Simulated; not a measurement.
# NbRu3, r2SCAN: a self-consistent calculation at fixed positions

Program: an electronic-structure code (development build), plane waves with its own PAW datasets. The cell matches entry 2310239 of the Crystallography Open Database, at 1.006 times its volume per atom.

## Input

Lengths are in Å, energies in eV and positions fractional. Keys for the starting density, mixing and convergence are left out.

```yaml
crystal:
  lattice:
    - [3.88782345, 0.0, 0.0]
    - [0.0, 3.88782345, 0.0]
    - [0.0, 0.0, 3.88782345]
  atoms:
    - { symbol: Nb, position: [0.0, 0.0, 0.0] }
    - { symbol: Ru, position: [0.0, 0.5, 0.5] }
    - { symbol: Ru, position: [0.5, 0.0, 0.5] }
    - { symbol: Ru, position: [0.5, 0.5, 0.0] }
kpoints:
  mp_grid: { grid: [5, 5, 5], shift: [0.5, 0.5, 0.5] }
magnetization:
  spin_polarized: false
scf:
  occupations: { method: gaussian, width: 0.0105 }
  lower_state_search: "off"
hamiltonian:
  pseudopotentials: { kind: paw }
  xc: r2scan
basis:
  ecutwfc: 500
```

## Result

- Free energy: -22236.4010 eV per cell, -5559.1003 eV per atom (its zero depends on the PAW datasets)
- Energy extrapolated to zero smearing: -22236.4004 eV per cell
- Valence electrons: 61
- k-points at the start of the run: 10
- Spin: not polarised

Electrons near each atom are the smooth valence density's integral over a sphere (radii in Å: Nb 1.40, Ru 1.40). The spheres may overlap, only waves up to 11 Å⁻¹ are summed, and the values aren't ionic charges.

| Atom | Electrons |
|---|---|
| Nb 1 | 11.52 |
| Ru 2 | 15.37 |
| Ru 3 | 15.37 |
| Ru 4 | 15.37 |

Long-wave Fourier components of the smooth valence density, as its integral over the cell times exp(-iG·r), in electrons:

| h k l | d, Å | Re | Im |
|---|---|---|---|
| 0 0 1 | 3.888 | -3.10 | 0.00 |
| 0 1 0 | 3.888 | -3.10 | 0.00 |
| 1 0 0 | 3.888 | -3.10 | 0.00 |
| 0 1 1 | 2.749 | -2.81 | 0.00 |
| 0 1 -1 | 2.749 | -2.81 | 0.00 |
| 1 0 1 | 2.749 | -2.81 | 0.00 |
| 1 0 -1 | 2.749 | -2.81 | 0.00 |
| 1 1 0 | 2.749 | -2.81 | 0.00 |
| 1 -1 0 | 2.749 | -2.81 | 0.00 |
| 1 1 1 | 2.245 | 25.1 | 0.00 |
| 1 1 -1 | 2.245 | 25.1 | 0.00 |
| 1 -1 1 | 2.245 | 25.1 | 0.00 |
| 1 -1 -1 | 2.245 | 25.1 | 0.00 |
| 0 0 2 | 1.944 | 19.8 | 0.00 |

This state isn't known to be the ground state.
